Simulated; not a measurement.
# Ba2CuBrO2, PBE: a self-consistent calculation at fixed positions

Program: an electronic-structure code (development build), plane waves with its own PAW datasets. The cell is strained, with displaced atoms. It was generated, and needn't be a real material.

## Input

Lengths are in Å, energies in eV and positions fractional. Keys for the starting density, mixing and convergence are left out.

```yaml
crystal:
  lattice:
    - [4.269835, -0.004154, 0.007785]
    - [-2.138515, 3.789674, -0.009378]
    - [-2.118284, 1.250102, 9.957685]
  atoms:
    - { symbol: Ba, position: [0.735349, 0.226189, 0.227482] }
    - { symbol: Ba, position: [0.270986, 0.723065, 0.750801] }
    - { symbol: Cu, position: [0.466923, 0.476255, 0.51203] }
    - { symbol: Br, position: [0.987758, 0.016273, 0.985404] }
    - { symbol: O, position: [0.4191, 0.523353, 0.339045] }
    - { symbol: O, position: [0.594846, 0.48487, 0.71693] }
kpoints:
  mp_grid: { grid: [5, 5, 2], shift: [0.0, 0.5, 0.5] }
magnetization:
  spin_polarized: false
scf:
  occupations: { method: fermi_dirac, width: 0.0478 }
  lower_state_search: "off"
hamiltonian:
  pseudopotentials: { kind: paw }
  xc: pbe
basis:
  ecutwfc: 420
```

## Result

- Free energy: -22448.6808 eV per cell, -3741.4468 eV per atom (its zero depends on the PAW datasets)
- Energy extrapolated to zero smearing: -22448.6808 eV per cell
- Valence electrons: 58
- k-points at the start of the run: 25
- Spin: not polarised

Electrons near each atom are the smooth valence density's integral over a sphere (radii in Å: Ba 1.40, Cu 1.40, Br 1.40, O 0.95). The spheres may overlap, only waves up to 11 Å⁻¹ are summed, and the values aren't ionic charges.

| Atom | Electrons |
|---|---|
| Ba 1 | 7.35 |
| Ba 2 | 7.54 |
| Cu 3 | 18.96 |
| Br 4 | 6.11 |
| O 5 | 5.65 |
| O 6 | 5.65 |

Long-wave Fourier components of the smooth valence density, as its integral over the cell times exp(-iG·r), in electrons:

| h k l | d, Å | Re | Im |
|---|---|---|---|
| 0 0 1 | 9.963 | -15.0 | 2.96 |
| 0 0 2 | 4.982 | 1.72 | -0.53 |
| 0 1 0 | 3.759 | -21.9 | -2.46 |
| 1 -1 -1 | 3.692 | -20.0 | -3.23 |
| 1 0 0 | 3.689 | -21.2 | -2.60 |
| 0 1 1 | 3.669 | 15.2 | -2.02 |
| 1 -1 0 | 3.616 | 18.3 | 3.05 |
| 1 0 -1 | 3.605 | 17.7 | 6.22 |
| 0 1 -1 | 3.382 | 29.3 | 3.85 |
| 1 0 1 | 3.330 | 24.9 | 3.31 |
| 1 -1 -2 | 3.326 | 24.9 | 0.25 |
| 0 0 3 | 3.321 | -5.53 | -0.62 |
| 0 1 2 | 3.195 | -7.10 | -2.30 |
| 1 -1 1 | 3.167 | -10.5 | 0.70 |

This state isn't known to be the ground state.
